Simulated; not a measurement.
# BaHSiGaO3TiLa, a composed functional: a self-consistent calculation at fixed positions

Program: an electronic-structure code (development build), plane waves with its own PAW datasets. The cell is a stack of two films. It was generated, and needn't be a real material.

## Input

Lengths are in Å, energies in eV and positions fractional. Keys for the starting density, mixing and convergence are left out.

```yaml
crystal:
  lattice:
    - [4.327245, 0.183952, -0.018065]
    - [0.241958, 5.420127, 0.031684]
    - [-0.030447, 0.0406, 7.050262]
  atoms:
    - { symbol: Ba, position: [0.698841, 0.976116, 0.455792] }
    - { symbol: H, position: [0.732259, 0.865225, 0.081308] }
    - { symbol: Si, position: [0.28209, 0.405853, 0.283574] }
    - { symbol: Ga, position: [0.731421, 0.501472, 0.117695] }
    - { symbol: O, position: [0.007213, 0.680174, 0.667692] }
    - { symbol: O, position: [0.969325, 0.23451, 0.686457] }
    - { symbol: O, position: [0.441277, 0.438241, 0.878202] }
    - { symbol: Ti, position: [0.00823, 0.43168, 0.871795] }
    - { symbol: La, position: [0.517981, 0.955858, 0.855865] }
kpoints:
  mp_grid: { grid: [4, 4, 3], shift: [0.0, 0.5, 0.0] }
magnetization:
  spin_polarized: false
scf:
  occupations: { method: fermi_dirac }
  lower_state_search: "off"
hamiltonian:
  pseudopotentials: { kind: paw }
  xc:
    exchange: { pbe: { weight: 1.0, kappa: 1.278, mu: 0.2258 } }
    correlation: { pbe: { weight: 1.0, beta: 0.0379 } }
basis:
  ecutwfc: 420
```

## Result

- Free energy: -20942.1724 eV per cell, -2326.9080 eV per atom (its zero depends on the PAW datasets)
- Energy extrapolated to zero smearing: -20942.1052 eV per cell
- Valence electrons: 69
- k-points at the start of the run: 24
- Spin: not polarised

Electrons near each atom are the smooth valence density's integral over a sphere (radii in Å: Ba 1.40, H 0.66, Si 1.40, Ga 1.40, O 0.95, Ti 1.40, La 1.40). The spheres may overlap, only waves up to 11 Å⁻¹ are summed, and the values aren't ionic charges.

| Atom | Electrons |
|---|---|
| Ba 1 | 7.49 |
| H 2 | 0.74 |
| Si 3 | 3.12 |
| Ga 4 | 12.54 |
| O 5 | 5.59 |
| O 6 | 5.72 |
| O 7 | 5.68 |
| Ti 8 | 12.36 |
| La 9 | 8.33 |

Long-wave Fourier components of the smooth valence density, as its integral over the cell times exp(-iG·r), in electrons:

| h k l | d, Å | Re | Im |
|---|---|---|---|
| 0 0 1 | 7.050 | 13.3 | 15.0 |
| 0 1 0 | 5.405 | -15.0 | -4.39 |
| 0 1 1 | 4.315 | -14.1 | -2.06 |
| 1 0 0 | 4.315 | 4.84 | 13.9 |
| 0 1 -1 | 4.264 | -19.5 | -4.30 |
| 1 0 -1 | 3.695 | -11.8 | -6.36 |
| 1 0 1 | 3.665 | 2.27 | 11.9 |
| 1 1 0 | 3.525 | -11.9 | -4.39 |
| 0 0 2 | 3.525 | -3.83 | 2.44 |
| 1 -1 0 | 3.237 | -6.99 | 1.74 |
| 1 1 1 | 3.153 | -6.19 | -16.3 |
| 1 1 -1 | 3.152 | 0.49 | -4.56 |
| 0 1 2 | 2.969 | 7.28 | 6.39 |
| 1 -1 -1 | 2.958 | 7.76 | 2.04 |

This state isn't known to be the ground state.
